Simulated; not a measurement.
# Cu2Sc2O4, r2SCAN: a self-consistent calculation at fixed positions

Program: an electronic-structure code (development build), plane waves with its own PAW datasets. The cell matches entry 4000162 of the Crystallography Open Database, at 0.971 times its volume per atom.

## Input

Lengths are in Å, energies in eV and positions fractional. Keys for the starting density, mixing and convergence are left out.

```yaml
crystal:
  lattice:
    - [3.18653637, 0.0, 0.0]
    - [-1.59326818, 2.75961852, 0.0]
    - [0.0, 0.0, 11.29278705]
  atoms:
    - { symbol: Cu, position: [0.3333, 0.6667, 0.25], spin: 1.0 }
    - { symbol: Cu, position: [0.6666, 0.3333, 0.75], spin: 1.0 }
    - { symbol: Sc, position: [0.0, 0.0, 0.0], spin: 0.0 }
    - { symbol: Sc, position: [0.0, 0.0, 0.5], spin: 0.0 }
    - { symbol: O, position: [0.3333, 0.6667, 0.08953], spin: 0.0 }
    - { symbol: O, position: [0.6666, 0.3333, 0.58953], spin: 0.0 }
    - { symbol: O, position: [0.3333, 0.6667, 0.41047], spin: 0.0 }
    - { symbol: O, position: [0.6667, 0.3334, 0.91047], spin: 0.0 }
kpoints:
  mp_grid: { grid: [6, 6, 2], shift: [0.0, 0.0, 0.5] }
magnetization:
  spin_polarized: true
scf:
  occupations: { method: fermi_dirac }
hamiltonian:
  pseudopotentials: { kind: paw }
  xc: r2scan
total_charge: 1
basis:
  ecutwfc: 500
```

## Result

- Free energy: -19837.7165 eV per cell, -2479.7146 eV per atom (its zero depends on the PAW datasets)
- Energy extrapolated to zero smearing: -19837.6962 eV per cell
- Valence electrons: 83
- k-points at the start of the run: 36
- Spin: collinear
- Total spin moment of the cell: about 1.0 μB

Electrons near each atom are the smooth valence density's integral over a sphere (radii in Å: Cu 1.40, Sc 1.40, O 0.95). The spheres may overlap, only waves up to 11 Å⁻¹ are summed, and the values aren't ionic charges. The spin moments are the program's own, from other spheres that don't overlap.

| Atom | Electrons | Spin moment, μB |
|---|---|---|
| Cu 1 | 18.92 | 0.38 |
| Cu 2 | 18.92 | 0.38 |
| Sc 3 | 9.94 | 0.00 |
| Sc 4 | 9.94 | 0.00 |
| O 5 | 5.80 | 0.03 |
| O 6 | 5.80 | 0.03 |
| O 7 | 5.80 | 0.03 |
| O 8 | 5.80 | 0.03 |

Long-wave Fourier components of the smooth valence density, as its integral over the cell times exp(-iG·r), in electrons:

| h k l | d, Å | Re | Im |
|---|---|---|---|
| 0 0 2 | 5.646 | -6.93 | 0.00 |
| 0 0 4 | 2.823 | 29.1 | 0.00 |
| 1 0 0 | 2.760 | -10.8 | -0.01 |
| 1 -1 0 | 2.760 | -10.8 | -0.01 |
| 0 1 0 | 2.760 | -10.8 | 0.00 |
| 1 0 1 | 2.681 | -31.4 | -0.01 |
| 1 0 -1 | 2.681 | 31.4 | 0.01 |
| 1 -1 1 | 2.681 | 31.4 | 0.01 |
| 1 -1 -1 | 2.681 | -31.4 | -0.01 |
| 0 1 1 | 2.681 | 31.4 | 0.00 |
| 0 1 -1 | 2.681 | -31.4 | 0.00 |
| 1 0 2 | 2.479 | 20.3 | 0.01 |
| 1 0 -2 | 2.479 | 20.3 | 0.00 |
| 1 -1 2 | 2.479 | 20.3 | 0.00 |

This state isn't known to be the ground state.
